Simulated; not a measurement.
# Y2Cr2Cl6, PBE: a self-consistent calculation at fixed positions

Program: an electronic-structure code (development build), plane waves with its own PAW datasets. The cell is a known structure type with other elements put in, at an estimated volume. It was generated, and needn't be a real material.

## Input

Lengths are in Å, energies in eV and positions fractional. Keys for the starting density, mixing and convergence are left out.

```yaml
crystal:
  lattice:
    - [3.494374, 6.052433, 0.0]
    - [-3.494374, 6.052433, 0.0]
    - [0.0, 0.0, 5.994759]
  atoms:
    - { symbol: "Y", position: [0.3333, 0.3334, 0.75] }
    - { symbol: "Y", position: [0.6666, 0.6667, 0.25] }
    - { symbol: Cr, position: [0.0, 0.0, 0.0014] }
    - { symbol: Cr, position: [0.0, 0.0, 0.5014] }
    - { symbol: Cl, position: [0.1572, 0.6856, 0.2772] }
    - { symbol: Cl, position: [0.3144, 0.8428, 0.7772] }
    - { symbol: Cl, position: [0.1572, 0.1572, 0.2772] }
    - { symbol: Cl, position: [0.8428, 0.3144, 0.7772] }
    - { symbol: Cl, position: [0.6856, 0.1572, 0.2772] }
    - { symbol: Cl, position: [0.8428, 0.8428, 0.7772] }
kpoints:
  mp_grid: { grid: [3, 3, 3], shift: [0.0, 0.0, 0.5] }
magnetization:
  spin_polarized: false
scf:
  occupations: { method: cold, width: 0.0201 }
  lower_state_search: "off"
hamiltonian:
  pseudopotentials: { kind: paw }
  xc: pbe
basis:
  ecutwfc: 420
```

## Result

- Free energy: -20933.1462 eV per cell, -2093.3146 eV per atom (its zero depends on the PAW datasets)
- Energy extrapolated to zero smearing: -20933.1469 eV per cell
- Valence electrons: 92
- k-points at the start of the run: 10
- Spin: not polarised

Electrons near each atom are the smooth valence density's integral over a sphere (radii in Å: Y 1.40, Cr 1.40, Cl 1.28). The spheres may overlap, only waves up to 11 Å⁻¹ are summed, and the values aren't ionic charges.

| Atom | Electrons |
|---|---|
| Y 1 | 8.60 |
| Y 2 | 8.60 |
| Cr 3 | 13.45 |
| Cr 4 | 13.45 |
| Cl 5 | 6.24 |
| Cl 6 | 6.24 |
| Cl 7 | 6.24 |
| Cl 8 | 6.24 |
| Cl 9 | 6.24 |
| Cl 10 | 6.24 |

Long-wave Fourier components of the smooth valence density, as its integral over the cell times exp(-iG·r), in electrons:

| h k l | d, Å | Re | Im |
|---|---|---|---|
| 0 1 0 | 6.052 | 24.8 | 0.00 |
| 1 0 0 | 6.052 | 24.8 | 0.00 |
| 1 1 0 | 6.052 | 24.8 | 0.00 |
| 0 1 1 | 4.259 | 4.74 | 1.29 |
| 0 1 -1 | 4.259 | -4.74 | 1.30 |
| 1 0 1 | 4.259 | 4.74 | 1.30 |
| 1 0 -1 | 4.259 | -4.74 | 1.29 |
| 1 1 1 | 4.259 | -4.74 | -1.30 |
| 1 1 -1 | 4.259 | 4.74 | -1.30 |
| 1 -1 0 | 3.494 | 24.3 | 0.01 |
| 1 2 0 | 3.494 | 24.3 | 0.00 |
| 2 1 0 | 3.494 | 24.3 | 0.00 |
| 0 2 0 | 3.026 | 3.31 | 0.00 |
| 2 0 0 | 3.026 | 3.31 | 0.00 |

This state isn't known to be the ground state.
